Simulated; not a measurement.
# Re6Bi2Te6, PBE: a self-consistent calculation at fixed positions

Program: an electronic-structure code (development build), plane waves with its own PAW datasets. The cell is a known structure type with other elements put in, then strained and with its atoms displaced. It was generated, and needn't be a real material.

## Input

Lengths are in Å, energies in eV and positions fractional. Keys for the starting density, mixing and convergence are left out.

```yaml
crystal:
  lattice:
    - [9.635519, -0.00552, -0.041234]
    - [-4.82254, 8.297195, 0.001679]
    - [-0.018624, -0.009877, 4.334739]
  atoms:
    - { symbol: Re, position: [0.155417, 0.15925, 0.243659] }
    - { symbol: Re, position: [0.992777, 0.181612, 0.843921] }
    - { symbol: Re, position: [0.818493, 0.011404, 0.224695] }
    - { symbol: Re, position: [0.848219, 0.847499, 0.753814] }
    - { symbol: Re, position: [0.967221, 0.828923, 0.245114] }
    - { symbol: Re, position: [0.138012, 0.949333, 0.746422] }
    - { symbol: Bi, position: [0.663735, 0.33853, 0.267719] }
    - { symbol: Bi, position: [0.324682, 0.669185, 0.758541] }
    - { symbol: Te, position: [0.020728, 0.350632, 0.227143] }
    - { symbol: Te, position: [0.691184, 0.038496, 0.73812] }
    - { symbol: Te, position: [0.62577, 0.704313, 0.282537] }
    - { symbol: Te, position: [0.926742, 0.647372, 0.747212] }
    - { symbol: Te, position: [0.337298, 0.972046, 0.198327] }
    - { symbol: Te, position: [0.348084, 0.325401, 0.730552] }
kpoints:
  mp_grid: { grid: [2, 2, 4], shift: [0.5, 0.5, 0.0] }
magnetization:
  spin_polarized: false
scf:
  occupations: { method: fermi_dirac }
  lower_state_search: "off"
hamiltonian:
  pseudopotentials: { kind: paw }
  xc: pbe
basis:
  ecutwfc: 420
```

## Result

- Free energy: -131871.5075 eV per cell, -9419.3934 eV per atom (its zero depends on the PAW datasets)
- Energy extrapolated to zero smearing: -131871.2999 eV per cell
- Valence electrons: 216
- k-points at the start of the run: 8
- Spin: not polarised

Electrons near each atom are the smooth valence density's integral over a sphere (radii in Å: Re 1.40, Bi 1.40, Te 1.40). The spheres may overlap, only waves up to 11 Å⁻¹ are summed, and the values aren't ionic charges.

| Atom | Electrons |
|---|---|
| Re 1 | 13.80 |
| Re 2 | 14.45 |
| Re 3 | 14.24 |
| Re 4 | 14.34 |
| Re 5 | 14.12 |
| Re 6 | 13.94 |
| Bi 7 | 12.67 |
| Bi 8 | 12.67 |
| Te 9 | 14.49 |
| Te 10 | 14.41 |
| Te 11 | 14.20 |
| Te 12 | 14.51 |
| Te 13 | 14.08 |
| Te 14 | 14.09 |

Long-wave Fourier components of the smooth valence density, as its integral over the cell times exp(-iG·r), in electrons:

| h k l | d, Å | Re | Im |
|---|---|---|---|
| 1 -1 0 | 8.336 | 37.3 | 6.16 |
| 1 0 0 | 8.328 | 40.3 | 9.03 |
| 0 1 0 | 8.294 | 41.0 | 2.86 |
| 2 -1 0 | 4.818 | 2.98 | -0.28 |
| 1 -2 0 | 4.798 | -7.58 | -2.63 |
| 1 1 0 | 4.793 | 0.39 | 3.01 |
| 0 0 1 | 4.335 | 8.71 | -0.77 |
| 2 -2 0 | 4.168 | -18.7 | -2.95 |
| 2 0 0 | 4.164 | -6.14 | 10.5 |
| 0 2 0 | 4.147 | -13.8 | 8.28 |
| 1 0 -1 | 3.860 | -0.37 | -7.78 |
| 1 -1 -1 | 3.854 | 0.53 | 4.50 |
| 0 1 -1 | 3.849 | 21.8 | -2.75 |
| 1 -1 1 | 3.838 | -5.00 | 6.73 |

This state isn't known to be the ground state.
